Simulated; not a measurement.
# Mg4Ni4Ge4, RPBE: a self-consistent calculation at fixed positions

Program: an electronic-structure code (development build), plane waves with its own PAW datasets. The cell matches entry 4335168 of the Crystallography Open Database, at 1.039 times its volume per atom.

## Input

Lengths are in Å, energies in eV and positions fractional. Keys for the starting density, mixing and convergence are left out.

```yaml
crystal:
  lattice:
    - [6.557284, 0.0, 0.0]
    - [0.0, 4.123874, 0.0]
    - [0.0, 0.0, 7.031727]
  atoms:
    - { symbol: Mg, position: [0.00194, 0.25, 0.68763] }
    - { symbol: Mg, position: [0.49806, 0.75, 0.18763] }
    - { symbol: Mg, position: [0.50194, 0.25, 0.81237] }
    - { symbol: Mg, position: [0.99806, 0.75, 0.31237] }
    - { symbol: Ni, position: [0.34605, 0.25, 0.44589] }
    - { symbol: Ni, position: [0.15395, 0.75, 0.94589] }
    - { symbol: Ni, position: [0.84605, 0.25, 0.05411] }
    - { symbol: Ni, position: [0.65395, 0.75, 0.55411] }
    - { symbol: Ge, position: [0.21043, 0.25, 0.11862] }
    - { symbol: Ge, position: [0.28957, 0.75, 0.61862] }
    - { symbol: Ge, position: [0.71043, 0.25, 0.38138] }
    - { symbol: Ge, position: [0.78957, 0.75, 0.88138] }
kpoints:
  mp_grid: { grid: [3, 5, 3], shift: [0.5, 0.0, 0.0] }
magnetization:
  spin_polarized: false
scf:
  occupations: { method: fermi_dirac }
  lower_state_search: "off"
hamiltonian:
  pseudopotentials: { kind: paw }
  xc: rpbe
basis:
  ecutwfc: 420
```

## Result

- Free energy: -48292.4642 eV per cell, -4024.3720 eV per atom (its zero depends on the PAW datasets)
- Energy extrapolated to zero smearing: -48292.3582 eV per cell
- Valence electrons: 168
- k-points at the start of the run: 12
- Spin: not polarised

Electrons near each atom are the smooth valence density's integral over a sphere (radii in Å: Mg 1.40, Ni 1.38, Ge 1.40). The spheres may overlap, only waves up to 11 Å⁻¹ are summed, and the values aren't ionic charges.

| Atom | Electrons |
|---|---|
| Mg 1 | 8.92 |
| Mg 2 | 8.92 |
| Mg 3 | 8.92 |
| Mg 4 | 8.92 |
| Ni 5 | 17.77 |
| Ni 6 | 17.77 |
| Ni 7 | 17.77 |
| Ni 8 | 17.77 |
| Ge 9 | 13.14 |
| Ge 10 | 13.14 |
| Ge 11 | 13.14 |
| Ge 12 | 13.14 |

Long-wave Fourier components of the smooth valence density, as its integral over the cell times exp(-iG·r), in electrons:

| h k l | d, Å | Re | Im |
|---|---|---|---|
| 1 0 1 | 4.796 | 30.0 | 0.00 |
| 1 0 -1 | 4.796 | 30.0 | 0.00 |
| 0 1 1 | 3.557 | -20.2 | 0.00 |
| 0 1 -1 | 3.557 | 20.2 | 0.00 |
| 0 0 2 | 3.516 | 27.3 | 0.00 |
| 2 0 0 | 3.279 | -26.6 | 0.00 |
| 1 1 1 | 3.127 | 15.2 | 0.00 |
| 1 1 -1 | 3.127 | 15.2 | 0.00 |
| 1 -1 1 | 3.127 | -15.2 | 0.00 |
| 1 -1 -1 | 3.127 | -15.2 | 0.00 |
| 1 0 2 | 3.099 | -9.67 | 0.00 |
| 1 0 -2 | 3.099 | 9.67 | 0.00 |
| 2 0 1 | 2.971 | 5.13 | 0.00 |
| 2 0 -1 | 2.971 | -5.13 | 0.00 |

This state isn't known to be the ground state.
